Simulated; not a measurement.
# B16N15, r2SCAN: a self-consistent calculation at fixed positions

Program: an electronic-structure code (development build), plane waves with its own PAW datasets. The cell is a crystal's, with a point defect. It was generated, and needn't be a real material.

## Input

Lengths are in Å, energies in eV and positions fractional. Keys for the starting density, mixing and convergence are left out.

```yaml
crystal:
  lattice:
    - [-3.59938102, 3.59938102, 3.59938102]
    - [3.59938102, -3.59938102, 3.59938102]
    - [3.59938102, 3.59938102, -3.59938102]
  atoms:
    - { symbol: B, position: [0.0, 0.0, 0.022199188], spin: 0.25 }
    - { symbol: B, position: [0.0, 0.272199188, 0.75], spin: 0.25 }
    - { symbol: B, position: [0.0, 0.5, 0.5] }
    - { symbol: B, position: [0.0, 0.75, 0.25] }
    - { symbol: B, position: [0.272199188, 0.0, 0.75], spin: 0.25 }
    - { symbol: B, position: [0.25, 0.25, 0.5] }
    - { symbol: B, position: [0.25, 0.5, 0.25] }
    - { symbol: B, position: [0.25, 0.75, 0.0] }
    - { symbol: B, position: [0.5, 0.0, 0.5] }
    - { symbol: B, position: [0.5, 0.25, 0.25] }
    - { symbol: B, position: [0.5, 0.5, 0.0] }
    - { symbol: B, position: [0.5, 0.75, 0.75] }
    - { symbol: B, position: [0.75, 0.0, 0.25] }
    - { symbol: B, position: [0.75, 0.25, 0.0] }
    - { symbol: B, position: [0.75, 0.5, 0.75] }
    - { symbol: B, position: [0.727800812, 0.727800812, 0.477800812], spin: 0.25 }
    - { symbol: "N", position: [0.25, 0.25, 0.25] }
    - { symbol: "N", position: [0.25, 0.5, 0.0] }
    - { symbol: "N", position: [0.25, 0.75, 0.75] }
    - { symbol: "N", position: [0.25, 0.0, 0.5] }
    - { symbol: "N", position: [0.5, 0.25, 0.0] }
    - { symbol: "N", position: [0.5, 0.5, 0.75] }
    - { symbol: "N", position: [0.5, 0.75, 0.5] }
    - { symbol: "N", position: [0.5, 0.0, 0.25] }
    - { symbol: "N", position: [0.75, 0.25, 0.75] }
    - { symbol: "N", position: [0.75, 0.5, 0.5] }
    - { symbol: "N", position: [0.75, 0.75, 0.25] }
    - { symbol: "N", position: [0.75, 0.0, 0.0] }
    - { symbol: "N", position: [0.0, 0.25, 0.5] }
    - { symbol: "N", position: [0.0, 0.5, 0.25] }
    - { symbol: "N", position: [0.0, 0.75, 0.0] }
kpoints:
  mp_grid: { grid: [4, 4, 4], shift: [0.5, 0.5, 0.5] }
magnetization:
  spin_polarized: true
scf:
  occupations: { method: fermi_dirac, width: 0.0144 }
hamiltonian:
  pseudopotentials: { kind: paw }
  xc: r2scan
basis:
  ecutwfc: 500
total_charge: 2
```

## Result

- Free energy: -8337.4936 eV per cell, -268.9514 eV per atom (its zero depends on the PAW datasets)
- Energy extrapolated to zero smearing: -8337.4936 eV per cell
- Valence electrons: 121
- k-points at the start of the run: 6
- Spin: collinear
- Total spin moment of the cell: about 1.0 μB

Electrons near each atom are the smooth valence density's integral over a sphere (radii in Å: B 1.15, N 1.02). The spheres may overlap, only waves up to 11 Å⁻¹ are summed, and the values aren't ionic charges. The spin moments are the program's own, from other spheres that don't overlap.

| Atom | Electrons | Spin moment, μB |
|---|---|---|
| B 1 | 3.94 | 0.04 |
| B 2 | 3.94 | 0.04 |
| B 3 | 4.27 | 0.00 |
| B 4 | 4.27 | 0.00 |
| B 5 | 3.94 | 0.04 |
| B 6 | 4.27 | 0.00 |
| B 7 | 4.27 | 0.00 |
| B 8 | 4.27 | 0.00 |
| B 9 | 4.27 | 0.00 |
| B 10 | 4.27 | 0.00 |
| B 11 | 4.27 | 0.00 |
| B 12 | 4.27 | 0.00 |
| B 13 | 4.27 | 0.00 |
| B 14 | 4.27 | 0.00 |
| B 15 | 4.27 | 0.00 |
| B 16 | 3.94 | 0.04 |
| N 17 | 5.53 | 0.01 |
| N 18 | 5.53 | 0.01 |
| N 19 | 5.53 | 0.01 |
| N 20 | 5.53 | 0.01 |
| N 21 | 5.53 | 0.01 |
| N 22 | 5.52 | 0.01 |
| N 23 | 5.53 | 0.01 |
| N 24 | 5.52 | 0.01 |
| N 25 | 5.53 | 0.01 |
| N 26 | 5.53 | 0.01 |
| N 27 | 5.53 | 0.01 |
| N 28 | 5.53 | 0.01 |
| N 29 | 5.53 | 0.01 |
| N 30 | 5.52 | 0.01 |
| N 31 | 5.53 | 0.01 |

Long-wave Fourier components of the smooth valence density, as its integral over the cell times exp(-iG·r), in electrons:

| h k l | d, Å | Re | Im |
|---|---|---|---|
| 1 0 0 | 5.090 | -5.11 | 0.00 |
| 0 0 1 | 5.090 | 0.00 | -5.11 |
| 0 1 0 | 5.090 | -5.11 | 0.00 |
| 0 1 -1 | 5.090 | 0.00 | 5.11 |
| 1 0 -1 | 5.090 | 0.00 | 5.11 |
| 1 -1 0 | 5.090 | -5.11 | 0.00 |
| 1 1 -1 | 3.599 | 0.00 | 4.74 |
| 1 -1 1 | 3.599 | 0.00 | -4.74 |
| 1 -1 -1 | 3.599 | 0.00 | 4.74 |
| 0 1 1 | 2.939 | 0.23 | -3.83 |
| 0 1 -2 | 2.939 | 3.83 | 0.23 |
| 0 2 -1 | 2.939 | 0.23 | 3.83 |
| 1 0 1 | 2.939 | 0.23 | -3.83 |
| 1 1 0 | 2.939 | -3.83 | -0.23 |

This state isn't known to be the ground state.
